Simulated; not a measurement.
# CrKP2S7As, a composed functional: a self-consistent calculation at fixed positions

Program: an electronic-structure code (development build), plane waves with its own PAW datasets. The cell is a crystal's, with a point defect. It was generated, and needn't be a real material.

## Input

Lengths are in Å, energies in eV and positions fractional. Keys for the starting density, mixing and convergence are left out.

```yaml
crystal:
  lattice:
    - [4.313353, 4.820139, -0.126679]
    - [4.425548, -4.919807, 0.134886]
    - [0.892483, 0.160153, -6.438976]
  atoms:
    - { symbol: Cr, position: [0.523701, 0.509336, 0.987989] }
    - { symbol: K, position: [0.060699, 0.9161, 0.505002] }
    - { symbol: P, position: [0.064263, 0.359064, 0.894449] }
    - { symbol: P, position: [0.660928, 0.944078, 0.066958] }
    - { symbol: S, position: [0.794163, 0.483697, 0.753509] }
    - { symbol: S, position: [0.529947, 0.138278, 0.217209] }
    - { symbol: S, position: [0.494425, 0.863053, 0.800264] }
    - { symbol: S, position: [0.134315, 0.483303, 0.18243] }
    - { symbol: S, position: [0.291513, 0.374808, 0.731242] }
    - { symbol: S, position: [0.651811, 0.644936, 0.283934] }
    - { symbol: S, position: [0.976272, 0.053166, 0.995186] }
    - { symbol: As, position: [0.740321, 0.174326, 0.708411] }
kpoints:
  mp_grid: { grid: [3, 3, 3], shift: [0.0, 0.5, 0.0] }
magnetization:
  spin_polarized: false
scf:
  occupations: { method: fermi_dirac }
  lower_state_search: "off"
hamiltonian:
  pseudopotentials: { kind: paw }
  xc: { exchange: { b88: 0.6, pbe: 0.4 }, correlation: lyp }
basis:
  ecutwfc: 420
```

## Result

- Free energy: -17636.9163 eV per cell, -1469.7430 eV per atom (its zero depends on the PAW datasets)
- Energy extrapolated to zero smearing: -17636.7200 eV per cell
- Valence electrons: 90
- k-points at the start of the run: 14
- Spin: not polarised

Electrons near each atom are the smooth valence density's integral over a sphere (radii in Å: Cr 1.40, K 1.40, P 1.39, S 1.32, As 1.40). The spheres may overlap, only waves up to 11 Å⁻¹ are summed, and the values aren't ionic charges.

| Atom | Electrons |
|---|---|
| Cr 1 | 13.33 |
| K 2 | 7.82 |
| P 3 | 5.98 |
| P 4 | 5.47 |
| S 5 | 5.68 |
| S 6 | 5.62 |
| S 7 | 5.32 |
| S 8 | 5.28 |
| S 9 | 5.94 |
| S 10 | 5.22 |
| S 11 | 5.62 |
| As 12 | 14.32 |

Long-wave Fourier components of the smooth valence density, as its integral over the cell times exp(-iG·r), in electrons:

| h k l | d, Å | Re | Im |
|---|---|---|---|
| 0 1 0 | 6.564 | -4.04 | -11.5 |
| 0 0 1 | 6.433 | 16.2 | 15.3 |
| 1 0 0 | 6.372 | -9.21 | 16.0 |
| 1 0 1 | 4.870 | -21.8 | 2.88 |
| 1 -1 0 | 4.864 | 4.22 | 9.00 |
| 0 1 1 | 4.760 | -0.66 | -0.67 |
| 0 1 -1 | 4.445 | -25.4 | -3.96 |
| 1 1 0 | 4.327 | 15.3 | 3.22 |
| 1 0 -1 | 4.247 | -3.93 | 0.47 |
| 1 -1 1 | 3.983 | 2.79 | 1.25 |
| 1 1 1 | 3.843 | 1.01 | 7.03 |
| 1 -1 -1 | 3.784 | 13.8 | 18.0 |
| 1 1 -1 | 3.382 | 0.24 | -13.6 |
| 0 2 0 | 3.282 | 14.0 | -2.55 |

This state isn't known to be the ground state.
